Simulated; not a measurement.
# F6CuSn, r2SCAN: a self-consistent calculation at fixed positions

Program: an electronic-structure code (development build), plane waves with its own PAW datasets. The cell matches entry 1537437 of the Crystallography Open Database, at 1.024 times its volume per atom.

## Input

Lengths are in Å, energies in eV and positions fractional. Keys for the starting density, mixing and convergence are left out.

```yaml
crystal:
  lattice:
    - [2.58573208, 1.49286964, 4.64390424]
    - [-2.58573208, 1.49286964, 4.64390424]
    - [0.0, -2.98574937, 4.64390424]
  atoms:
    - { symbol: F, position: [0.421, 0.809, 0.019], spin: 0.0 }
    - { symbol: F, position: [0.019, 0.421, 0.809], spin: 0.0 }
    - { symbol: F, position: [0.809, 0.019, 0.421], spin: 0.0 }
    - { symbol: F, position: [0.579, 0.191, 0.981], spin: 0.0 }
    - { symbol: F, position: [0.981, 0.579, 0.191], spin: 0.0 }
    - { symbol: F, position: [0.191, 0.981, 0.579], spin: 0.0 }
    - { symbol: Cu, position: [0.5, 0.5, 0.5], spin: 1.0 }
    - { symbol: Sn, position: [0.0, 0.0, 0.0], spin: 0.0 }
kpoints:
  mp_grid: { grid: [4, 4, 4], shift: [0.0, 0.0, 0.0] }
magnetization:
  spin_polarized: true
scf:
  occupations: { method: fermi_dirac, width: 0.0483 }
hamiltonian:
  pseudopotentials: { kind: paw }
  xc: r2scan
basis:
  ecutwfc: 500
```

## Result

- Free energy: -17527.5595 eV per cell, -2190.9449 eV per atom (its zero depends on the PAW datasets)
- Energy extrapolated to zero smearing: -17527.5275 eV per cell
- Valence electrons: 75
- k-points at the start of the run: 14
- Spin: collinear
- Total spin moment of the cell: about 1.0 μB

Electrons near each atom are the smooth valence density's integral over a sphere (radii in Å: F 0.96, Cu 1.40, Sn 1.40). The spheres may overlap, only waves up to 11 Å⁻¹ are summed, and the values aren't ionic charges. The spin moments are the program's own, from other spheres that don't overlap.

| Atom | Electrons | Spin moment, μB |
|---|---|---|
| F 1 | 6.71 | 0.04 |
| F 2 | 6.71 | 0.04 |
| F 3 | 6.71 | 0.04 |
| F 4 | 6.71 | 0.04 |
| F 5 | 6.71 | 0.04 |
| F 6 | 6.71 | 0.04 |
| Cu 7 | 17.50 | 0.74 |
| Sn 8 | 12.86 | 0.00 |

Long-wave Fourier components of the smooth valence density, as its integral over the cell times exp(-iG·r), in electrons:

| h k l | d, Å | Re | Im |
|---|---|---|---|
| 1 1 1 | 4.644 | -5.75 | 0.00 |
| 0 1 0 | 4.264 | -0.09 | 0.00 |
| 0 0 1 | 4.264 | -0.09 | 0.00 |
| 1 0 0 | 4.264 | -0.09 | 0.00 |
| 0 1 1 | 3.767 | 20.7 | 0.00 |
| 1 1 0 | 3.767 | 20.7 | 0.00 |
| 1 0 1 | 3.767 | 20.7 | 0.00 |
| 1 2 1 | 2.749 | 24.8 | 0.00 |
| 1 1 2 | 2.749 | 24.8 | 0.00 |
| 2 1 1 | 2.749 | 24.8 | 0.00 |
| 0 1 -1 | 2.586 | 7.16 | 0.00 |
| 1 0 -1 | 2.586 | 7.16 | 0.00 |
| 1 -1 0 | 2.586 | 7.16 | 0.00 |
| 1 2 2 | 2.366 | -10.8 | 0.00 |

A later search on this cell and these settings reached a state 8.2 meV per atom lower, so the state above isn't the ground state.
